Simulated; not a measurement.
# AsP, B3LYP: a self-consistent calculation at fixed positions

Program: an electronic-structure code (development build), plane waves with its own PAW datasets. The cell is a known structure type with other elements put in, then strained and with its atoms displaced. It was generated, and needn't be a real material.

## Input

Lengths are in Å, energies in eV and positions fractional. Keys for the starting density, mixing and convergence are left out.

```yaml
crystal:
  lattice:
    - [1.845054, 3.059581, 0.033229]
    - [-1.865242, 3.071236, 0.037534]
    - [0.002866, -2.006943, 3.334175]
  atoms:
    - { symbol: As, position: [0.057377, 0.928339, 0.961724] }
    - { symbol: P, position: [0.519599, 0.557013, 0.532119] }
kpoints:
  mp_grid: { grid: [4, 4, 3], shift: [0, 0, 0] }
magnetization:
  spin_polarized: false
scf:
  occupations: { method: fermi_dirac }
hamiltonian:
  pseudopotentials: { kind: paw }
  xc: b3lyp
basis:
  ecutwfc: 420
```

## Result

The hybrid ran on the mesh above. Its free energy and density were then corrected to a 6×6×5 mesh, by adding the change that a BLYP run showed between the two meshes.

- Free energy: -5625.1309 eV per cell, -2812.5655 eV per atom (its zero depends on the PAW datasets)
- Valence electrons: 20
- k-points at the start of the run: 26
- Spin: not polarised

Electrons near each atom are the smooth valence density's integral over a sphere (radii in Å: As 1.40, P 1.39). The spheres may overlap, only waves up to 11 Å⁻¹ are summed, and the values aren't ionic charges.

| Atom | Electrons |
|---|---|
| As 1 | 14.02 |
| P 2 | 4.48 |

Long-wave Fourier components of the smooth valence density, as its integral over the cell times exp(-iG·r), in electrons:

| h k l | d, Å | Re | Im |
|---|---|---|---|
| 0 0 1 | 3.357 | 8.26 | 3.00 |
| 0 1 0 | 3.047 | 7.42 | 4.98 |
| 1 0 0 | 3.028 | 7.65 | -3.31 |
| 1 1 -1 | 2.914 | 8.13 | -1.04 |
| 0 1 -1 | 2.674 | 10.3 | 1.72 |
| 1 0 -1 | 2.668 | 8.97 | -5.12 |
| 1 1 0 | 2.644 | 10.3 | 0.21 |
| 0 1 1 | 1.988 | 5.70 | 4.35 |
| 1 0 1 | 1.980 | 7.33 | -0.95 |
| 1 1 -2 | 1.924 | 6.58 | -2.64 |
| 1 -1 0 | 1.855 | 4.66 | -4.75 |
| 1 2 -1 | 1.795 | 6.11 | 1.84 |
| 2 1 -1 | 1.785 | 5.57 | -3.12 |
| 1 1 1 | 1.701 | 5.68 | 1.82 |

This state isn't known to be the ground state.
